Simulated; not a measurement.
# MgBe, r2SCAN: a self-consistent calculation at fixed positions

Program: an electronic-structure code (development build), plane waves with its own PAW datasets. The system is an isolated atom, molecule or cluster in a periodic box.

## Input

Lengths are in Å, energies in eV and positions fractional. Keys for the starting density, mixing and convergence are left out.

```yaml
crystal:
  lattice:
    - [9.723276, 0.0, 0.0]
    - [0.0, 9.75992, 0.0]
    - [0.0, 0.0, 11.071087]
  atoms:
    - { symbol: Mg, position: [0.444004184, 0.522977283, 0.414693299], spin: 2.0 }
    - { symbol: Be, position: [0.555995816, 0.477022717, 0.585306701], spin: 2.0 }
kpoints:
  mp_grid: { grid: [1, 1, 1], shift: [0.0, 0.0, 0.0] }
magnetization:
  spin_polarized: true
scf:
  occupations: { method: fermi_dirac }
hamiltonian:
  pseudopotentials: { kind: paw }
  xc: r2scan
basis:
  ecutwfc: 500
```

## Result

- Free energy: -2013.8889 eV per cell, -1006.9444 eV per atom (its zero depends on the PAW datasets)
- Energy extrapolated to zero smearing: -2013.8879 eV per cell
- Valence electrons: 12
- k-points at the start of the run: 1
- Spin: collinear, with every site's spin moment under 0.01 μB

Electrons near each atom are the smooth valence density's integral over a sphere (radii in Å: Mg 1.40, Be 1.31). The spheres may overlap, only waves up to 11 Å⁻¹ are summed, and the values aren't ionic charges.

| Atom | Electrons |
|---|---|
| Mg 1 | 8.83 |
| Be 2 | 1.26 |

Long-wave Fourier components of the smooth valence density, as its integral over the cell times exp(-iG·r), in electrons:

| h k l | d, Å | Re | Im |
|---|---|---|---|
| 0 0 1 | 11.071 | -9.75 | -3.91 |
| 0 1 0 | 9.760 | -11.1 | 1.10 |
| 1 0 0 | 9.723 | -10.5 | -2.63 |
| 0 1 1 | 7.321 | 9.92 | 2.86 |
| 0 1 -1 | 7.321 | 8.26 | -4.72 |
| 1 0 1 | 7.306 | 6.67 | 5.81 |
| 1 0 -1 | 7.306 | 10.6 | -1.37 |
| 1 1 0 | 6.888 | 10.3 | 1.54 |
| 1 -1 0 | 6.888 | 9.34 | 3.55 |
| 1 1 1 | 5.849 | -7.41 | -4.99 |
| 1 1 -1 | 5.849 | -9.57 | 2.38 |
| 1 -1 1 | 5.849 | -5.15 | -6.30 |
| 1 -1 -1 | 5.849 | -10.3 | 0.29 |
| 0 0 2 | 5.535 | 4.74 | 6.41 |

This state isn't known to be the ground state.
